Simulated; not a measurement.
# Cu2Te4Ga2, r2SCAN: a self-consistent calculation at fixed positions

Program: an electronic-structure code (development build), plane waves with its own PAW datasets. The cell is strained, with displaced atoms. It was generated, and needn't be a real material.

## Input

Lengths are in Å, energies in eV and positions fractional. Keys for the starting density, mixing and convergence are left out.

```yaml
crystal:
  lattice:
    - [-0.014381, 5.962816, -0.028294]
    - [5.946537, -0.014381, -0.034561]
    - [3.000414, 3.002328, -5.991121]
  atoms:
    - { symbol: Cu, position: [0.007938, 0.993122, 0.999117] }
    - { symbol: Cu, position: [0.749172, 0.253879, 0.487103] }
    - { symbol: Te, position: [0.362319, 0.354019, 0.773377] }
    - { symbol: Te, position: [0.632935, 0.128159, 0.260695] }
    - { symbol: Te, position: [0.868996, 0.858499, 0.767224] }
    - { symbol: Te, position: [0.115459, 0.616646, 0.261216] }
    - { symbol: Ga, position: [0.495591, 0.50452, 0.002576] }
    - { symbol: Ga, position: [0.239145, 0.762049, 0.502635] }
kpoints:
  mp_grid: { grid: [4, 4, 3], shift: [0.5, 0.5, 0.5] }
magnetization:
  spin_polarized: false
scf:
  occupations: { method: fermi_dirac }
  lower_state_search: "off"
hamiltonian:
  pseudopotentials: { kind: paw }
  xc: r2scan
basis:
  ecutwfc: 500
```

## Result

- Free energy: -48824.6417 eV per cell, -6103.0802 eV per atom (its zero depends on the PAW datasets)
- Energy extrapolated to zero smearing: -48824.6415 eV per cell
- Valence electrons: 128
- k-points at the start of the run: 24
- Spin: not polarised

Electrons near each atom are the smooth valence density's integral over a sphere (radii in Å: Cu 1.40, Te 1.40, Ga 1.40). The spheres may overlap, only waves up to 11 Å⁻¹ are summed, and the values aren't ionic charges.

| Atom | Electrons |
|---|---|
| Cu 1 | 18.70 |
| Cu 2 | 18.69 |
| Te 3 | 14.25 |
| Te 4 | 14.28 |
| Te 5 | 14.31 |
| Te 6 | 14.30 |
| Ga 7 | 12.22 |
| Ga 8 | 12.14 |

Long-wave Fourier components of the smooth valence density, as the integral over the cell of the density times exp(-iG·r), in electrons:

| h k l | d, Å | Re | Im |
|---|---|---|---|
| 0 0 1 | 5.959 | 1.65 | -1.48 |
| 1 0 1 | 5.353 | 7.93 | -7.94 |
| 0 1 1 | 5.346 | 3.33 | 7.99 |
| 1 0 0 | 5.312 | 8.13 | 5.56 |
| 0 1 0 | 5.296 | 6.09 | -5.95 |
| 1 -1 0 | 4.221 | 0.00 | -4.07 |
| 1 1 1 | 4.200 | -0.06 | -3.24 |
| 1 1 2 | 3.457 | 46.1 | -40.2 |
| 1 -1 -1 | 3.447 | 52.7 | -42.0 |
| 1 -1 1 | 3.442 | 55.6 | 43.4 |
| 1 1 0 | 3.409 | 46.0 | 40.7 |
| 0 1 2 | 3.321 | 9.72 | -4.26 |
| 1 0 2 | 3.321 | 2.89 | 4.04 |
| 1 0 -1 | 3.292 | 2.46 | -6.95 |

This state isn't known to be the ground state.
